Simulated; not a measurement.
# Ti4Na8O8, PBE +U: a self-consistent calculation at fixed positions

Program: an electronic-structure code (development build), plane waves with its own PAW datasets. The cell is a known structure type with other elements put in, at an estimated volume. It was generated, and needn't be a real material.

## Input

Lengths are in Å, energies in eV and positions fractional. Keys for the starting density, mixing and convergence are left out.

```yaml
crystal:
  lattice:
    - [4.33123559, -5.19133936, 0.0]
    - [1.44374553, -5.19133936, -8.47816352]
    - [2.88749006, 0.0, -8.47816352]
  atoms:
    - { symbol: Ti, position: [0.43905, 0.31715, 0.68285] }
    - { symbol: Ti, position: [0.93905, 0.81715, 0.18285] }
    - { symbol: Ti, position: [0.31095, 0.93285, 0.56715] }
    - { symbol: Ti, position: [0.81095, 0.43285, 0.06715] }
    - { symbol: Na, position: [0.2265, 0.9847, 0.1679] }
    - { symbol: Na, position: [0.7265, 0.4847, 0.6679] }
    - { symbol: Na, position: [0.3709, 0.4179, 0.2347] }
    - { symbol: Na, position: [0.8709, 0.9179, 0.7347] }
    - { symbol: Na, position: [0.26075, 0.44345, 0.88715] }
    - { symbol: Na, position: [0.76075, 0.94345, 0.38715] }
    - { symbol: Na, position: [0.15865, 0.13715, 0.69345] }
    - { symbol: Na, position: [0.65865, 0.63715, 0.19345] }
    - { symbol: O, position: [0.0551, 0.9851, 0.4248] }
    - { symbol: O, position: [0.5551, 0.4851, 0.9248] }
    - { symbol: O, position: [0.285, 0.6748, 0.2351] }
    - { symbol: O, position: [0.785, 0.1748, 0.7351] }
    - { symbol: O, position: [0.06415, 0.37685, 0.21535] }
    - { symbol: O, position: [0.56415, 0.87685, 0.71535] }
    - { symbol: O, position: [0.09365, 0.46535, 0.62685] }
    - { symbol: O, position: [0.59365, 0.96535, 0.12685] }
kpoints:
  mp_grid: { grid: [4, 4, 4], shift: [0.0, 0.5, 0.5] }
magnetization:
  spin_polarized: true
scf:
  occupations: { method: fermi_dirac }
hamiltonian:
  pseudopotentials: { kind: paw }
  xc: pbe
  hubbard:
    projectors: all-electron-ortho-atomic
    sites: [{ species: Ti, l: d, u_eff: 3.95 }]
basis:
  ecutwfc: 420
```

## Result

- Free energy: -26431.9655 eV per cell, -1321.5983 eV per atom (its zero depends on the PAW datasets)
- Energy extrapolated to zero smearing: -26431.9655 eV per cell
- Valence electrons: 168
- k-points at the start of the run: 22
- Spin: collinear, with every site's spin moment under 0.01 μB

Electrons near each atom are the smooth valence density's integral over a sphere (radii in Å: Ti 1.40, Na 1.40, O 0.95). The spheres may overlap, only waves up to 11 Å⁻¹ are summed, and the values aren't ionic charges.

| Atom | Electrons |
|---|---|
| Ti 1 | 11.82 |
| Ti 2 | 11.82 |
| Ti 3 | 11.82 |
| Ti 4 | 11.82 |
| Na 5 | 8.50 |
| Na 6 | 8.50 |
| Na 7 | 8.50 |
| Na 8 | 8.50 |
| Na 9 | 8.47 |
| Na 10 | 8.47 |
| Na 11 | 8.47 |
| Na 12 | 8.47 |
| O 13 | 5.77 |
| O 14 | 5.77 |
| O 15 | 5.77 |
| O 16 | 5.77 |
| O 17 | 5.77 |
| O 18 | 5.77 |
| O 19 | 5.77 |
| O 20 | 5.77 |

Long-wave Fourier components of the smooth valence density, as its integral over the cell times exp(-iG·r), in electrons:

| h k l | d, Å | Re | Im |
|---|---|---|---|
| 1 1 0 | 5.191 | 1.07 | 0.00 |
| 1 0 -1 | 4.427 | -2.73 | 16.8 |
| 1 2 1 | 4.427 | 2.73 | 16.8 |
| 0 2 2 | 4.239 | 27.3 | -2.99 |
| 1 -1 -2 | 3.284 | 3.81 | -19.9 |
| 1 3 2 | 3.284 | 3.81 | 19.9 |
| 2 1 1 | 2.782 | -5.31 | 0.00 |
| 1 0 1 | 2.782 | -5.31 | 0.00 |
| 2 2 2 | 2.643 | 22.4 | 2.06 |
| 2 0 0 | 2.643 | -22.4 | 2.06 |
| 1 1 2 | 2.643 | -22.4 | -2.06 |
| 1 -1 0 | 2.643 | 22.4 | -2.06 |
| 2 2 0 | 2.596 | -42.0 | 0.00 |
| 1 -2 -3 | 2.482 | 5.73 | 69.2 |

This state isn't known to be the ground state.
